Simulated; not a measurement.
# PPu, PBE: a self-consistent calculation at fixed positions

Program: an electronic-structure code (development build), plane waves with its own PAW datasets. The cell matches entry 1537739 of the Crystallography Open Database, at 1.040 times its volume per atom.

## Input

Lengths are in Å, energies in eV and positions fractional. Keys for the starting density, mixing and convergence are left out.

```yaml
crystal:
  lattice:
    - [0.0, 2.868849, 2.868849]
    - [2.868849, 0.0, 2.868849]
    - [2.868849, 2.868849, 0.0]
  atoms:
    - { symbol: P, position: [0.5, 0.5, 0.5] }
    - { symbol: Pu, position: [0.0, 0.0, 0.0] }
kpoints:
  mp_grid: { grid: [5, 5, 5], shift: [0.0, 0.0, 0.0] }
magnetization:
  spin_polarized: false
scf:
  occupations: { method: fermi_dirac }
  lower_state_search: "off"
hamiltonian:
  pseudopotentials: { kind: paw }
  xc: pbe
basis:
  ecutwfc: 420
```

## Result

- Free energy: -15827.8089 eV per cell, -7913.9045 eV per atom (its zero depends on the PAW datasets)
- Energy extrapolated to zero smearing: -15827.5443 eV per cell
- Valence electrons: 21
- k-points at the start of the run: 10
- Spin: not polarised

Electrons near each atom are the smooth valence density's integral over a sphere (radii in Å: P 1.39, Pu 1.40). The spheres may overlap, only waves up to 11 Å⁻¹ are summed, and the values aren't ionic charges.

| Atom | Electrons |
|---|---|
| P 1 | 4.62 |
| Pu 2 | 13.15 |

Long-wave Fourier components of the smooth valence density, as the integral over the cell of the density times exp(-iG·r), in electrons:

| h k l | d, Å | Re | Im |
|---|---|---|---|
| 0 0 1 | 3.313 | 6.08 | 0.00 |
| 0 1 0 | 3.313 | 6.08 | 0.00 |
| 1 0 0 | 3.313 | 6.08 | 0.00 |
| 1 1 1 | 3.313 | 6.08 | 0.00 |
| 0 1 1 | 2.869 | 8.49 | 0.00 |
| 1 0 1 | 2.869 | 8.49 | 0.00 |
| 1 1 0 | 2.869 | 8.49 | 0.00 |
| 0 1 -1 | 2.029 | 3.93 | 0.00 |
| 1 0 -1 | 2.029 | 3.93 | 0.00 |
| 1 1 2 | 2.029 | 3.93 | 0.00 |
| 1 2 1 | 2.029 | 3.93 | 0.00 |
| 1 -1 0 | 2.029 | 3.93 | 0.00 |
| 2 1 1 | 2.029 | 3.93 | 0.00 |
| 0 1 2 | 1.730 | 2.27 | 0.00 |

This state isn't known to be the ground state.
